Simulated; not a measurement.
# P2Sr2Ag2, r2SCAN: a self-consistent calculation at fixed positions

Program: an electronic-structure code (development build), plane waves with its own PAW datasets. The cell matches entry 7209350 of the Crystallography Open Database, at 1.018 times its volume per atom.

## Input

Lengths are in Å, energies in eV and positions fractional. Keys for the starting density, mixing and convergence are left out.

```yaml
crystal:
  lattice:
    - [4.435652, 0.0, 0.0]
    - [-2.217826, 3.841392, 0.0]
    - [0.0, 0.0, 8.27975]
  atoms:
    - { symbol: P, position: [0.3333, 0.6667, 0.25] }
    - { symbol: P, position: [0.6666, 0.3333, 0.75] }
    - { symbol: Sr, position: [0.0, 0.0, 0.0] }
    - { symbol: Sr, position: [0.0, 0.0, 0.5] }
    - { symbol: Ag, position: [0.3333, 0.6667, 0.75] }
    - { symbol: Ag, position: [0.6666, 0.3333, 0.25] }
kpoints:
  mp_grid: { grid: [5, 5, 2], shift: [0.0, 0.0, 0.5] }
magnetization:
  spin_polarized: false
scf:
  occupations: { method: gaussian, width: 0.1312 }
  lower_state_search: "off"
hamiltonian:
  pseudopotentials: { kind: paw }
  xc: r2scan
basis:
  ecutwfc: 500
```

## Result

- Free energy: -23841.7631 eV per cell, -3973.6272 eV per atom (its zero depends on the PAW datasets)
- Energy extrapolated to zero smearing: -23841.7631 eV per cell
- Valence electrons: 68
- k-points at the start of the run: 9
- Spin: not polarised

Electrons near each atom are the smooth valence density's integral over a sphere (radii in Å: P 1.39, Sr 1.40, Ag 1.40). The spheres may overlap, only waves up to 11 Å⁻¹ are summed, and the values aren't ionic charges.

| Atom | Electrons |
|---|---|
| P 1 | 4.53 |
| P 2 | 4.53 |
| Sr 3 | 8.02 |
| Sr 4 | 8.02 |
| Ag 5 | 18.20 |
| Ag 6 | 18.20 |

Long-wave Fourier components of the smooth valence density, as its integral over the cell times exp(-iG·r), in electrons:

| h k l | d, Å | Re | Im |
|---|---|---|---|
| 0 0 2 | 4.140 | -23.8 | 0.00 |
| 0 1 0 | 3.841 | -5.65 | 0.00 |
| 1 0 0 | 3.841 | -5.67 | -0.01 |
| 1 -1 0 | 3.841 | -5.67 | -0.01 |
| 0 1 1 | 3.485 | -19.9 | 0.00 |
| 0 1 -1 | 3.485 | 19.9 | 0.00 |
| 1 0 1 | 3.485 | 19.9 | 0.01 |
| 1 0 -1 | 3.485 | -19.9 | -0.01 |
| 1 -1 1 | 3.485 | -19.9 | -0.01 |
| 1 -1 -1 | 3.485 | 19.9 | 0.01 |
| 0 1 2 | 2.816 | 22.1 | 0.00 |
| 0 1 -2 | 2.816 | 22.1 | 0.00 |
| 1 0 2 | 2.816 | 22.1 | 0.00 |
| 1 0 -2 | 2.816 | 22.1 | 0.00 |

This state isn't known to be the ground state.
